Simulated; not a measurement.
# HoNi5, PBEsol: a self-consistent calculation at fixed positions

Program: an electronic-structure code (development build), plane waves with its own PAW datasets. The cell is a known structure type with other elements put in, at an estimated volume. It was generated, and needn't be a real material.

## Input

Lengths are in Å, energies in eV and positions fractional. Keys for the starting density, mixing and convergence are left out.

```yaml
crystal:
  lattice:
    - [2.442428, 4.230409, 0.0]
    - [-2.442428, 4.230409, 0.0]
    - [0.0, 0.0, 3.874907]
  atoms:
    - { symbol: Ho, position: [0.0, 0.0, 0.0], spin: 4, spin_axis: [0.0, 0.0, 1.0] }
    - { symbol: Ni, position: [0.5, 0.5, 0.5], spin: -2, spin_axis: [0.0, 0.0, 1.0] }
    - { symbol: Ni, position: [0.5, 0.0, 0.5], spin: 2, spin_axis: [0.0, 0.0, 1.0] }
    - { symbol: Ni, position: [0.0, 0.5, 0.5], spin: -2, spin_axis: [0.0, 0.0, 1.0] }
    - { symbol: Ni, position: [0.3333, 0.3334, 0.0], spin: 2, spin_axis: [0.0, 0.0, 1.0] }
    - { symbol: Ni, position: [0.6666, 0.6667, 0.0], spin: -2, spin_axis: [0.0, 0.0, 1.0] }
kpoints:
  mp_grid: { grid: [4, 4, 5], shift: [0.0, 0.0, 0.0] }
magnetization:
  noncollinear: true
  spin_orbit: false
scf:
  occupations: { method: fermi_dirac }
hamiltonian:
  pseudopotentials: { kind: paw }
  xc: pbesol
basis:
  ecutwfc: 420
```

## Result

- Free energy: -40234.4416 eV per cell, -6705.7403 eV per atom (its zero depends on the PAW datasets)
- Energy extrapolated to zero smearing: -40234.2365 eV per cell
- Valence electrons: 111
- k-points at the start of the run: 80 (the crystal's symmetry wasn't imposed)
- Spin: spinor wavefunctions
- Total spin moment of the cell: about (0.0, 0.0, 5.3) μB

Electrons near each atom are the smooth valence density's integral over a sphere (radii in Å: Ho 1.40, Ni 1.38). The spheres may overlap, only waves up to 11 Å⁻¹ are summed, and the values aren't ionic charges. The spin moments are the program's own, under a smooth weight round each atom that overlaps its neighbours', so an atom can show some of a neighbour's spin and they needn't add up to the total.

| Atom | Electrons | Spin moment (x, y, z), μB |
|---|---|---|
| Ho 1 | 18.88 | 0.00, 0.00, 3.57 |
| Ni 2 | 17.91 | 0.00, 0.00, 0.34 |
| Ni 3 | 17.91 | 0.00, 0.00, 0.34 |
| Ni 4 | 17.91 | 0.00, 0.00, 0.34 |
| Ni 5 | 17.90 | 0.00, 0.00, 0.32 |
| Ni 6 | 17.90 | 0.00, 0.00, 0.32 |

Long-wave Fourier components of the smooth valence density, as its integral over the cell times exp(-iG·r), in electrons:

| h k l | d, Å | Re | Im |
|---|---|---|---|
| 0 1 0 | 4.230 | -14.7 | 0.00 |
| 1 0 0 | 4.230 | -14.7 | 0.00 |
| 1 1 0 | 4.230 | -14.7 | 0.00 |
| 0 0 1 | 3.875 | 0.66 | 0.00 |
| 0 1 1 | 2.857 | 13.0 | 0.00 |
| 0 1 -1 | 2.857 | 13.0 | 0.00 |
| 1 0 1 | 2.857 | 13.0 | 0.00 |
| 1 0 -1 | 2.857 | 13.0 | 0.00 |
| 1 1 1 | 2.857 | 13.0 | 0.00 |
| 1 1 -1 | 2.857 | 13.0 | 0.00 |
| 1 -1 0 | 2.442 | 23.5 | 0.02 |
| 1 2 0 | 2.442 | 23.5 | -0.01 |
| 2 1 0 | 2.442 | 23.5 | 0.01 |
| 0 2 0 | 2.115 | 31.7 | 0.01 |

This state isn't known to be the ground state. An open f shell has many self-consistent states, and a run often ends in a higher one.
